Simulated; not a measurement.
# As2CaZn2, PBE: a self-consistent calculation at fixed positions

Program: an electronic-structure code (development build), plane waves with its own PAW datasets. The cell matches entry 7221219 of the Crystallography Open Database, at 0.999 times its volume per atom.

## Input

Lengths are in Å, energies in eV and positions fractional. Keys for the starting density, mixing and convergence are left out.

```yaml
crystal:
  lattice:
    - [4.160948, 0.0, 0.0]
    - [-2.080474, 3.603489, 0.0]
    - [0.0, 0.0, 7.008227]
  atoms:
    - { symbol: As, position: [0.3333, 0.6667, 0.2583] }
    - { symbol: As, position: [0.6667, 0.3333, 0.7417] }
    - { symbol: Ca, position: [0.0, 0.0, 0.0] }
    - { symbol: Zn, position: [0.3333, 0.6667, 0.6303] }
    - { symbol: Zn, position: [0.6667, 0.3333, 0.3697] }
kpoints:
  mp_grid: { grid: [5, 5, 3], shift: [0.0, 0.0, 0.0] }
magnetization:
  spin_polarized: false
scf:
  occupations: { method: fermi_dirac, width: 0.0294 }
  lower_state_search: "off"
hamiltonian:
  pseudopotentials: { kind: paw }
  xc: pbe
basis:
  ecutwfc: 420
```

## Result

- Free energy: -18170.4427 eV per cell, -3634.0885 eV per atom (its zero depends on the PAW datasets)
- Energy extrapolated to zero smearing: -18170.4427 eV per cell
- Valence electrons: 64
- k-points at the start of the run: 24
- Spin: not polarised

Electrons near each atom are the smooth valence density's integral over a sphere (radii in Å: As 1.40, Ca 1.40, Zn 1.40). The spheres may overlap, only waves up to 11 Å⁻¹ are summed, and the values aren't ionic charges.

| Atom | Electrons |
|---|---|
| As 1 | 14.30 |
| As 2 | 14.30 |
| Ca 3 | 8.45 |
| Zn 4 | 11.31 |
| Zn 5 | 11.31 |

Long-wave Fourier components of the smooth valence density, as its integral over the cell times exp(-iG·r), in electrons:

| h k l | d, Å | Re | Im |
|---|---|---|---|
| 0 0 1 | 7.008 | -7.89 | 0.00 |
| 0 1 0 | 3.603 | -14.1 | 0.00 |
| 1 0 0 | 3.603 | -14.1 | 0.00 |
| 1 -1 0 | 3.603 | -14.1 | 0.00 |
| 0 0 2 | 3.504 | -17.0 | 0.00 |
| 0 1 1 | 3.205 | 19.6 | 0.00 |
| 0 1 -1 | 3.205 | 5.14 | 0.00 |
| 1 0 1 | 3.205 | 5.14 | 0.00 |
| 1 0 -1 | 3.205 | 19.6 | 0.00 |
| 1 -1 1 | 3.205 | 19.6 | 0.00 |
| 1 -1 -1 | 3.205 | 5.15 | 0.00 |
| 0 1 2 | 2.512 | 25.5 | 0.00 |
| 0 1 -2 | 2.512 | 2.56 | 0.00 |
| 1 0 2 | 2.512 | 2.56 | 0.00 |

This state isn't known to be the ground state.
